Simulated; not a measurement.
# Cl, LDA: a self-consistent calculation at fixed positions

Program: an electronic-structure code (development build), plane waves with its own PAW datasets. The system is an isolated atom, molecule or cluster in a periodic box.

## Input

Lengths are in Å, energies in eV and positions fractional. Keys for the starting density, mixing and convergence are left out.

```yaml
crystal:
  lattice:
    - [8.547289, 0.0, 0.0]
    - [0.0, 11.900438, 0.0]
    - [0.0, 0.0, 10.443482]
  atoms:
    - { symbol: Cl, position: [0.111249, 0.739101, 0.864276] }
kpoints:
  mp_grid: { grid: [1, 1, 1], shift: [0.0, 0.0, 0.0] }
magnetization:
  spin_polarized: false
scf:
  occupations: { method: fermi_dirac }
  lower_state_search: "off"
hamiltonian:
  pseudopotentials: { kind: paw }
  xc: lda
basis:
  ecutwfc: 420
```

## Result

- Free energy: -1042.0614 eV per cell, -1042.0614 eV per atom (its zero depends on the PAW datasets)
- Energy extrapolated to zero smearing: -1041.9262 eV per cell
- Valence electrons: 7
- k-points at the start of the run: 1
- Spin: not polarised

Electrons near each atom are the smooth valence density's integral over a sphere (radii in Å: Cl 1.28). The spheres may overlap, only waves up to 11 Å⁻¹ are summed, and the values aren't ionic charges.

| Atom | Electrons |
|---|---|
| Cl 1 | 5.80 |

Long-wave Fourier components of the smooth valence density, as its integral over the cell times exp(-iG·r), in electrons:

| h k l | d, Å | Re | Im |
|---|---|---|---|
| 0 1 0 | 11.900 | -0.46 | 6.65 |
| 0 0 1 | 10.444 | 4.33 | 4.95 |
| 1 0 0 | 8.547 | 4.88 | -4.10 |
| 0 1 1 | 7.849 | -4.99 | 3.79 |
| 0 1 -1 | 7.849 | 4.43 | 4.44 |
| 1 1 0 | 6.942 | 3.58 | 4.91 |
| 1 -1 0 | 6.942 | -4.22 | -4.38 |
| 1 0 1 | 6.614 | 5.92 | 0.92 |
| 1 0 -1 | 6.614 | 0.11 | -6.00 |
| 0 2 0 | 5.950 | -5.73 | -0.79 |
| 1 1 1 | 5.781 | -1.26 | 5.58 |
| 1 1 -1 | 5.781 | 5.70 | 0.50 |
| 1 -1 1 | 5.781 | 0.49 | -5.70 |
| 1 -1 -1 | 5.781 | -5.71 | 0.28 |

This state isn't known to be the ground state.
